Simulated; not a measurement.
# Tl5Lu6Ir4Sb, PBE: a self-consistent calculation at fixed positions

Program: an electronic-structure code (development build), plane waves with its own PAW datasets. The cell is a crystal's, with a point defect. It was generated, and needn't be a real material.

## Input

Lengths are in Å, energies in eV and positions fractional. Keys for the starting density, mixing and convergence are left out.

```yaml
crystal:
  lattice:
    - [4.449677, -0.075739, -0.136458]
    - [2.315326, -5.3121, -0.309998]
    - [0.447576, -0.663744, -15.291655]
  atoms:
    - { symbol: Tl, position: [0.890795, 0.283498, 0.748053] }
    - { symbol: Tl, position: [0.166233, 0.65968, 0.248121] }
    - { symbol: Lu, position: [0.444409, 0.219452, 0.886473] }
    - { symbol: Lu, position: [0.570338, 0.881751, 0.38422] }
    - { symbol: Lu, position: [0.60966, 0.796077, 0.121841] }
    - { symbol: Lu, position: [0.378445, 0.114827, 0.598477] }
    - { symbol: Ir, position: [0.741773, 0.584691, 0.899585] }
    - { symbol: Ir, position: [0.320123, 0.424963, 0.382487] }
    - { symbol: Ir, position: [0.339847, 0.408357, 0.08374] }
    - { symbol: Ir, position: [0.754463, 0.556875, 0.614201] }
    - { symbol: Tl, position: [0.147675, 0.74892, 0.938901] }
    - { symbol: Tl, position: [0.860449, 0.251089, 0.443541] }
    - { symbol: Tl, position: [0.92084, 0.244043, 0.026982] }
    - { symbol: Sb, position: [0.169222, 0.772096, 0.542776] }
    - { symbol: Lu, position: [0.151671, 0.773166, 0.75605] }
    - { symbol: Lu, position: [0.807001, 0.261632, 0.258604] }
kpoints:
  mp_grid: { grid: [5, 4, 2], shift: [0.0, 0.0, 0.0] }
magnetization:
  spin_polarized: false
scf:
  occupations: { method: fermi_dirac }
  lower_state_search: "off"
hamiltonian:
  pseudopotentials: { kind: paw }
  xc: pbe
basis:
  ecutwfc: 420
```

## Result

- Free energy: -199839.0552 eV per cell, -12489.9410 eV per atom (its zero depends on the PAW datasets)
- Energy extrapolated to zero smearing: -199838.8862 eV per cell
- Valence electrons: 298
- k-points at the start of the run: 22
- Spin: not polarised

Electrons near each atom are the smooth valence density's integral over a sphere (radii in Å: Tl 1.40, Lu 1.40, Ir 1.40, Sb 1.40). The spheres may overlap, only waves up to 11 Å⁻¹ are summed, and the values aren't ionic charges.

| Atom | Electrons |
|---|---|
| Tl 1 | 11.77 |
| Tl 2 | 11.82 |
| Lu 3 | 22.91 |
| Lu 4 | 22.86 |
| Lu 5 | 22.77 |
| Lu 6 | 22.92 |
| Ir 7 | 16.23 |
| Ir 8 | 16.39 |
| Ir 9 | 16.02 |
| Ir 10 | 16.11 |
| Tl 11 | 11.80 |
| Tl 12 | 11.75 |
| Tl 13 | 11.73 |
| Sb 14 | 13.33 |
| Lu 15 | 22.91 |
| Lu 16 | 22.96 |

Long-wave Fourier components of the smooth valence density, as its integral over the cell times exp(-iG·r), in electrons:

| h k l | d, Å | Re | Im |
|---|---|---|---|
| 0 0 1 | 15.226 | -1.25 | 0.29 |
| 0 0 2 | 7.613 | 0.85 | 10.8 |
| 0 1 0 | 5.257 | -12.0 | -1.96 |
| 0 1 1 | 5.109 | -25.3 | 3.57 |
| 0 0 3 | 5.075 | 4.88 | 8.92 |
| 0 1 -1 | 4.840 | -13.1 | -4.89 |
| 0 1 2 | 4.515 | 16.9 | -7.70 |
| 0 1 -2 | 4.159 | -10.5 | -1.61 |
| 1 1 0 | 4.137 | -3.66 | -1.92 |
| 1 1 1 | 4.085 | 3.80 | 12.9 |
| 1 0 0 | 4.048 | -24.4 | -1.51 |
| 1 0 1 | 3.931 | 27.0 | 23.0 |
| 1 1 -1 | 3.906 | 5.21 | 9.80 |
| 1 0 -1 | 3.894 | -27.8 | -8.58 |

This state isn't known to be the ground state.
